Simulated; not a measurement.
# Ga3LaPd2, PBE: a self-consistent calculation at fixed positions

Program: an electronic-structure code (development build), plane waves with its own PAW datasets. The cell is strained, with displaced atoms. It was generated, and needn't be a real material.

## Input

Lengths are in Å, energies in eV and positions fractional. Keys for the starting density, mixing and convergence are left out.

```yaml
crystal:
  lattice:
    - [5.404672, 0.040033, 0.009785]
    - [-2.667666, 4.624619, 0.007813]
    - [0.007685, 0.011523, 4.223175]
  atoms:
    - { symbol: Ga, position: [0.538205, 0.008277, 0.513304] }
    - { symbol: Ga, position: [0.455118, 0.468076, 0.536606] }
    - { symbol: Ga, position: [0.005384, 0.506928, 0.517203] }
    - { symbol: La, position: [0.009021, 0.954202, 0.041089] }
    - { symbol: Pd, position: [0.341661, 0.722872, 0.945567] }
    - { symbol: Pd, position: [0.618885, 0.306415, 0.039845] }
kpoints:
  mp_grid: { grid: [4, 4, 4], shift: [0.0, 0.0, 0.0] }
magnetization:
  spin_polarized: false
scf:
  occupations: { method: gaussian, width: 0.1768 }
  lower_state_search: "off"
hamiltonian:
  pseudopotentials: { kind: paw }
  xc: pbe
basis:
  ecutwfc: 420
```

## Result

- Free energy: -31547.7120 eV per cell, -5257.9520 eV per atom (its zero depends on the PAW datasets)
- Energy extrapolated to zero smearing: -31547.6736 eV per cell
- Valence electrons: 86
- k-points at the start of the run: 36
- Spin: not polarised

Electrons near each atom are the smooth valence density's integral over a sphere (radii in Å: Ga 1.40, La 1.40, Pd 1.40). The spheres may overlap, only waves up to 11 Å⁻¹ are summed, and the values aren't ionic charges.

| Atom | Electrons |
|---|---|
| Ga 1 | 12.48 |
| Ga 2 | 12.26 |
| Ga 3 | 12.25 |
| La 4 | 8.33 |
| Pd 5 | 17.66 |
| Pd 6 | 17.56 |

Long-wave Fourier components of the smooth valence density, as its integral over the cell times exp(-iG·r), in electrons:

| h k l | d, Å | Re | Im |
|---|---|---|---|
| 1 0 0 | 4.702 | -22.3 | -3.60 |
| 0 1 0 | 4.644 | -11.8 | 0.40 |
| 1 -1 0 | 4.641 | -20.9 | -3.18 |
| 0 0 1 | 4.223 | 2.10 | 4.08 |
| 1 0 1 | 3.151 | 3.68 | -4.13 |
| 0 1 1 | 3.133 | 0.75 | 0.30 |
| 1 0 -1 | 3.133 | -8.01 | 1.69 |
| 1 -1 1 | 3.124 | -5.78 | -9.42 |
| 1 -1 -1 | 3.123 | 6.62 | -4.36 |
| 0 1 -1 | 3.116 | 12.9 | 6.28 |
| 1 1 0 | 2.704 | 13.3 | 8.48 |
| 2 -1 0 | 2.702 | 14.1 | -0.57 |
| 1 -2 0 | 2.669 | 13.0 | 6.79 |
| 2 0 0 | 2.351 | 20.6 | -0.99 |

This state isn't known to be the ground state.
